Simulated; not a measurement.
# F4V2, PBE: a self-consistent calculation at fixed positions

Program: an electronic-structure code (development build), plane waves with its own PAW datasets. The cell matches entry 1536149 of the Crystallography Open Database, at 1.020 times its volume per atom.

## Input

Lengths are in Å, energies in eV and positions fractional. Keys for the starting density, mixing and convergence are left out.

```yaml
crystal:
  lattice:
    - [4.83504316, 0.0, 0.0]
    - [0.0, 4.83504316, 0.0]
    - [0.0, 0.0, 3.25658227]
  atoms:
    - { symbol: F, position: [0.305, 0.305, 0.0] }
    - { symbol: F, position: [0.195, 0.805, 0.5] }
    - { symbol: F, position: [0.695, 0.695, 0.0] }
    - { symbol: F, position: [0.805, 0.195, 0.5] }
    - { symbol: V, position: [0.0, 0.0, 0.0], spin: 2.0 }
    - { symbol: V, position: [0.5, 0.5, 0.5], spin: -2.0 }
kpoints:
  mp_grid: { grid: [4, 4, 6], shift: [0.0, 0.0, 0.0] }
magnetization:
  spin_polarized: true
scf:
  occupations: { method: fermi_dirac, width: 0.0283 }
hamiltonian:
  pseudopotentials: { kind: paw }
  xc: pbe
basis:
  ecutwfc: 420
```

## Result

- Free energy: -9061.8750 eV per cell, -1510.3125 eV per atom (its zero depends on the PAW datasets)
- Energy extrapolated to zero smearing: -9061.8750 eV per cell
- Valence electrons: 54
- k-points at the start of the run: 28
- Spin: collinear
- Total spin moment of the cell: about 0.0 μB

Electrons near each atom are the smooth valence density's integral over a sphere (radii in Å: F 0.96, V 1.40). The spheres may overlap, only waves up to 11 Å⁻¹ are summed, and the values aren't ionic charges. The spin moments are the program's own, from other spheres that don't overlap.

| Atom | Electrons | Spin moment, μB |
|---|---|---|
| F 1 | 6.74 | -0.01 |
| F 2 | 6.74 | 0.01 |
| F 3 | 6.74 | -0.01 |
| F 4 | 6.74 | 0.01 |
| V 5 | 12.20 | 2.22 |
| V 6 | 12.20 | -2.22 |

Long-wave Fourier components of the smooth valence density, as its integral over the cell times exp(-iG·r), in electrons:

| h k l | d, Å | Re | Im |
|---|---|---|---|
| 1 1 0 | 3.419 | 20.7 | 0.00 |
| 1 -1 0 | 3.419 | 20.7 | 0.00 |
| 0 1 1 | 2.701 | 8.61 | 0.00 |
| 0 1 -1 | 2.701 | 8.61 | 0.00 |
| 1 0 1 | 2.701 | 8.61 | 0.00 |
| 1 0 -1 | 2.701 | 8.61 | 0.00 |
| 0 2 0 | 2.417 | -0.40 | 0.00 |
| 2 0 0 | 2.417 | -0.40 | 0.00 |
| 1 1 1 | 2.358 | -16.5 | 0.00 |
| 1 1 -1 | 2.358 | -16.5 | 0.00 |
| 1 -1 1 | 2.358 | 16.5 | 0.00 |
| 1 -1 -1 | 2.358 | 16.5 | 0.00 |
| 1 2 0 | 2.162 | 10.4 | 0.00 |
| 1 -2 0 | 2.162 | -10.4 | 0.00 |

This state isn't known to be the ground state.
